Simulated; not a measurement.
# Sb4Pr2Pd2, r2SCAN: a self-consistent calculation at fixed positions

Program: an electronic-structure code (development build), plane waves with its own PAW datasets. The cell is strained, with displaced atoms. It was generated, and needn't be a real material.

## Input

Lengths are in Å, energies in eV and positions fractional. Keys for the starting density, mixing and convergence are left out.

```yaml
crystal:
  lattice:
    - [4.447148, -0.028564, -0.026604]
    - [-0.028564, 4.351864, 0.004548]
    - [-0.058357, 0.009977, 9.561849]
  atoms:
    - { symbol: Sb, position: [0.694467, 0.232409, 0.498123] }
    - { symbol: Sb, position: [0.262805, 0.746565, 0.494872] }
    - { symbol: Sb, position: [0.258027, 0.242668, 0.665059] }
    - { symbol: Sb, position: [0.74993, 0.750819, 0.333251] }
    - { symbol: Pr, position: [0.250172, 0.234354, 0.244696] }
    - { symbol: Pr, position: [0.787005, 0.7676, 0.707716] }
    - { symbol: Pd, position: [0.807792, 0.28451, 0.009393] }
    - { symbol: Pd, position: [0.237573, 0.71382, 0.997599] }
kpoints:
  mp_grid: { grid: [4, 4, 2], shift: [0.0, 0.0, 0.5] }
magnetization:
  spin_polarized: false
scf:
  occupations: { method: fermi_dirac, width: 0.0407 }
  lower_state_search: standard
hamiltonian:
  pseudopotentials: { kind: paw }
  xc: r2scan
basis:
  ecutwfc: 500
```

## Result

- Free energy: -53858.1152 eV per cell, -6732.2644 eV per atom (its zero depends on the PAW datasets)
- Energy extrapolated to zero smearing: -53858.0603 eV per cell
- Valence electrons: 122
- k-points at the start of the run: 16
- Spin: not polarised

Electrons near each atom are the smooth valence density's integral over a sphere (radii in Å: Sb 1.40, Pr 1.40, Pd 1.40). The spheres may overlap, only waves up to 11 Å⁻¹ are summed, and the values aren't ionic charges.

| Atom | Electrons |
|---|---|
| Sb 1 | 13.70 |
| Sb 2 | 13.65 |
| Sb 3 | 13.51 |
| Sb 4 | 13.45 |
| Pr 5 | 10.49 |
| Pr 6 | 10.64 |
| Pd 7 | 17.07 |
| Pd 8 | 17.06 |

Long-wave Fourier components of the smooth valence density, as its integral over the cell times exp(-iG·r), in electrons:

| h k l | d, Å | Re | Im |
|---|---|---|---|
| 0 0 1 | 9.561 | -10.6 | -1.85 |
| 0 0 2 | 4.781 | 25.5 | -5.63 |
| 1 0 0 | 4.447 | 2.89 | -1.77 |
| 0 1 0 | 4.352 | -3.04 | 0.09 |
| 1 0 -1 | 4.051 | 6.17 | -3.61 |
| 1 0 1 | 4.013 | 14.9 | -1.37 |
| 0 1 1 | 3.964 | -4.82 | -1.69 |
| 0 1 -1 | 3.958 | -10.4 | -2.88 |
| 1 0 -2 | 3.276 | 11.8 | 0.56 |
| 1 0 2 | 3.236 | -11.0 | -1.52 |
| 0 1 2 | 3.221 | -21.6 | 0.34 |
| 0 1 -2 | 3.215 | 9.54 | 1.31 |
| 0 0 3 | 3.187 | 28.3 | -0.66 |
| 1 -1 0 | 3.130 | -11.8 | 0.13 |

This state isn't known to be the ground state.
